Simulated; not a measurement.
# BeK4P2, r2SCAN: a self-consistent calculation at fixed positions

Program: an electronic-structure code (development build), plane waves with its own PAW datasets. The cell is a slab in vacuum. It was generated, and needn't be a real material.

## Input

Lengths are in Å, energies in eV and positions fractional. Keys for the starting density, mixing and convergence are left out.

```yaml
crystal:
  lattice:
    - [9.086993, 0.0, 0.0]
    - [-1.676831, -5.433369, 0.0]
    - [0.0, 0.0, 12.368919]
  atoms:
    - { symbol: Be, position: [0.967455, 0.255239, 0.1785] }
    - { symbol: K, position: [0.036291, 0.790213, 0.333217] }
    - { symbol: K, position: [0.884638, 0.719963, 0.035047] }
    - { symbol: P, position: [0.168275, 0.336854, 0.212863] }
    - { symbol: P, position: [0.734489, 0.120125, 0.146455] }
    - { symbol: K, position: [0.559257, 0.511785, 0.266665] }
    - { symbol: K, position: [0.347401, 0.908794, 0.106835] }
kpoints:
  mp_grid: { grid: [2, 4, 1], shift: [0.5, 0.5, 0.0] }
magnetization:
  spin_polarized: false
scf:
  occupations: { method: fermi_dirac, width: 0.0504 }
  lower_state_search: "off"
hamiltonian:
  pseudopotentials: { kind: paw }
  xc: r2scan
basis:
  ecutwfc: 500
```

## Result

- Free energy: -7783.1109 eV per cell, -1111.8730 eV per atom (its zero depends on the PAW datasets)
- Energy extrapolated to zero smearing: -7783.1109 eV per cell
- Valence electrons: 48
- k-points at the start of the run: 4
- Spin: not polarised

Electrons near each atom are the smooth valence density's integral over a sphere (radii in Å: Be 1.31, K 1.40, P 1.39). The spheres may overlap, only waves up to 11 Å⁻¹ are summed, and the values aren't ionic charges.

| Atom | Electrons |
|---|---|
| Be 1 | 2.34 |
| K 2 | 7.81 |
| K 3 | 7.81 |
| P 4 | 4.54 |
| P 5 | 4.34 |
| K 6 | 7.80 |
| K 7 | 7.81 |

Long-wave Fourier components of the smooth valence density, as its integral over the cell times exp(-iG·r), in electrons:

| h k l | d, Å | Re | Im |
|---|---|---|---|
| 0 0 1 | 12.369 | 15.0 | -33.7 |
| 1 0 0 | 8.683 | 5.25 | 0.87 |
| 1 0 1 | 7.107 | -1.45 | 1.59 |
| 1 0 -1 | 7.107 | 1.57 | 3.88 |
| 0 0 2 | 6.184 | -8.71 | -9.86 |
| 0 1 0 | 5.433 | 0.14 | 10.4 |
| 1 -1 0 | 5.373 | 2.58 | -10.2 |
| 1 0 2 | 5.037 | 4.00 | 7.78 |
| 1 0 -2 | 5.037 | 4.77 | -1.71 |
| 0 1 1 | 4.975 | 8.03 | 5.03 |
| 0 1 -1 | 4.975 | 0.58 | 1.48 |
| 1 -1 1 | 4.928 | -8.27 | -4.15 |
| 1 -1 -1 | 4.928 | 0.84 | 1.38 |
| 2 0 0 | 4.341 | 4.93 | 2.01 |

This state isn't known to be the ground state.
